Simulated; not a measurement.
# La2Si4Al2B, r2SCAN: a self-consistent calculation at fixed positions

Program: an electronic-structure code (development build), plane waves with its own PAW datasets. The cell is a crystal's, with a point defect. It was generated, and needn't be a real material.

## Input

Lengths are in Å, energies in eV and positions fractional. Keys for the starting density, mixing and convergence are left out.

```yaml
crystal:
  lattice:
    - [2.220834, 3.74066, -0.047976]
    - [-2.046895, 3.640237, -0.108095]
    - [0.163865, -0.245606, 12.00434]
  atoms:
    - { symbol: La, position: [0.007202, 0.959527, 0.187993] }
    - { symbol: La, position: [0.966506, 0.003348, 0.825122] }
    - { symbol: Si, position: [0.336657, 0.309481, 0.984924] }
    - { symbol: Si, position: [0.647646, 0.691103, 0.005494] }
    - { symbol: Si, position: [0.334745, 0.316079, 0.36226] }
    - { symbol: Si, position: [0.650261, 0.691643, 0.64041] }
    - { symbol: Al, position: [0.323798, 0.314938, 0.582169] }
    - { symbol: Al, position: [0.669473, 0.687044, 0.414635] }
    - { symbol: B, position: [0.96257, 0.112119, 0.539295] }
kpoints:
  mp_grid: { grid: [5, 5, 2], shift: [0.0, 0.5, 0.0] }
magnetization:
  spin_polarized: false
scf:
  occupations: { method: gaussian, width: 0.0198 }
  lower_state_search: "off"
hamiltonian:
  pseudopotentials: { kind: paw }
  xc: r2scan
basis:
  ecutwfc: 500
```

## Result

- Free energy: -16323.5735 eV per cell, -1813.7304 eV per atom (its zero depends on the PAW datasets)
- Energy extrapolated to zero smearing: -16323.5728 eV per cell
- Valence electrons: 47
- k-points at the start of the run: 26
- Spin: not polarised

Electrons near each atom are the smooth valence density's integral over a sphere (radii in Å: La 1.40, Si 1.40, Al 1.40, B 1.15). The spheres may overlap, only waves up to 11 Å⁻¹ are summed, and the values aren't ionic charges.

| Atom | Electrons |
|---|---|
| La 1 | 8.15 |
| La 2 | 8.19 |
| Si 3 | 3.45 |
| Si 4 | 3.42 |
| Si 5 | 3.40 |
| Si 6 | 3.38 |
| Al 7 | 2.28 |
| Al 8 | 2.08 |
| B 9 | 2.40 |

Long-wave Fourier components of the smooth valence density, as its integral over the cell times exp(-iG·r), in electrons:

| h k l | d, Å | Re | Im |
|---|---|---|---|
| 0 0 1 | 11.993 | 3.68 | 0.56 |
| 0 0 2 | 5.996 | -1.63 | 0.15 |
| 0 0 3 | 3.998 | -5.34 | 2.96 |
| 1 0 0 | 3.769 | 7.63 | 1.08 |
| 1 1 0 | 3.685 | 6.77 | 1.20 |
| 0 1 0 | 3.616 | 8.45 | 0.09 |
| 1 0 1 | 3.600 | 0.23 | 0.09 |
| 1 0 -1 | 3.592 | 5.15 | 0.06 |
| 1 1 -1 | 3.565 | 1.50 | 1.32 |
| 0 1 -1 | 3.506 | 2.85 | 1.18 |
| 1 1 1 | 3.481 | 4.37 | 1.65 |
| 0 1 1 | 3.419 | 3.18 | 1.83 |
| 1 1 -2 | 3.201 | -4.08 | -1.49 |
| 1 0 2 | 3.197 | -5.05 | -0.51 |

This state isn't known to be the ground state.
